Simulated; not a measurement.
# Nb4B8Co4, r2SCAN: a self-consistent calculation at fixed positions

Program: an electronic-structure code (development build), plane waves with its own PAW datasets. The cell is a slab in vacuum. It was generated, and needn't be a real material.

## Input

Lengths are in Å, energies in eV and positions fractional. Keys for the starting density, mixing and convergence are left out.

```yaml
crystal:
  lattice:
    - [8.28583, 0.0, 0.0]
    - [-0.033652, -3.133191, 0.0]
    - [0.0, 0.0, 18.793375]
  atoms:
    - { symbol: Nb, position: [0.131323, 0.254361, 0.066251] }
    - { symbol: Nb, position: [0.628169, 0.733365, 0.138488] }
    - { symbol: Nb, position: [0.363776, 0.23227, 0.228715] }
    - { symbol: Nb, position: [0.863775, 0.727028, 0.302896] }
    - { symbol: B, position: [0.807867, 0.237795, 0.077632] }
    - { symbol: B, position: [0.309106, 0.734856, 0.129416] }
    - { symbol: B, position: [0.686893, 0.247141, 0.238464] }
    - { symbol: B, position: [0.182152, 0.729071, 0.290765] }
    - { symbol: B, position: [0.40079, 0.247305, 0.100551] }
    - { symbol: B, position: [0.90403, 0.740636, 0.106902] }
    - { symbol: B, position: [0.090726, 0.237551, 0.261004] }
    - { symbol: B, position: [0.586237, 0.72558, 0.268723] }
    - { symbol: Co, position: [0.617482, 0.245721, 0.020395] }
    - { symbol: Co, position: [0.113215, 0.738086, 0.185695] }
    - { symbol: Co, position: [0.875367, 0.234695, 0.182417] }
    - { symbol: Co, position: [0.374969, 0.736479, 0.02477] }
kpoints:
  mp_grid: { grid: [2, 6, 1], shift: [0.0, 0.0, 0.0] }
magnetization:
  spin_polarized: false
scf:
  occupations: { method: fermi_dirac }
  lower_state_search: "off"
hamiltonian:
  pseudopotentials: { kind: paw }
  xc: r2scan
basis:
  ecutwfc: 500
```

## Result

- Free energy: -40029.0278 eV per cell, -2501.8142 eV per atom (its zero depends on the PAW datasets)
- Energy extrapolated to zero smearing: -40028.7910 eV per cell
- Valence electrons: 144
- k-points at the start of the run: 8
- Spin: not polarised

Electrons near each atom are the smooth valence density's integral over a sphere (radii in Å: Nb 1.40, B 1.15, Co 1.39). The spheres may overlap, only waves up to 11 Å⁻¹ are summed, and the values aren't ionic charges.

| Atom | Electrons |
|---|---|
| Nb 1 | 11.29 |
| Nb 2 | 11.47 |
| Nb 3 | 11.40 |
| Nb 4 | 11.20 |
| B 5 | 3.18 |
| B 6 | 3.35 |
| B 7 | 3.21 |
| B 8 | 2.87 |
| B 9 | 3.20 |
| B 10 | 3.08 |
| B 11 | 3.09 |
| B 12 | 2.85 |
| Co 13 | 16.71 |
| Co 14 | 17.57 |
| Co 15 | 17.59 |
| Co 16 | 16.94 |

Long-wave Fourier components of the smooth valence density, as the integral over the cell of the density times exp(-iG·r), in electrons:

| h k l | d, Å | Re | Im |
|---|---|---|---|
| 0 0 1 | 18.793 | 72.6 | -93.9 |
| 0 0 2 | 9.397 | -13.5 | -58.4 |
| 1 0 0 | 8.285 | 0.10 | -0.06 |
| 1 0 1 | 7.581 | -12.9 | -20.0 |
| 1 0 -1 | 7.581 | -17.3 | 9.74 |
| 0 0 3 | 6.264 | -3.25 | -2.44 |
| 1 0 2 | 6.215 | -33.6 | -6.70 |
| 1 0 -2 | 6.215 | -25.3 | -2.91 |
| 1 0 3 | 4.997 | -24.7 | 10.2 |
| 1 0 -3 | 4.997 | -22.6 | -10.9 |
| 0 0 4 | 4.698 | 23.6 | -4.26 |
| 2 0 0 | 4.143 | -2.79 | -0.03 |
| 1 0 4 | 4.087 | -17.9 | 5.98 |
| 1 0 -4 | 4.087 | -16.9 | -22.4 |

This state isn't known to be the ground state. Spin polarisation was switched off, and a magnetic state may lie much lower.
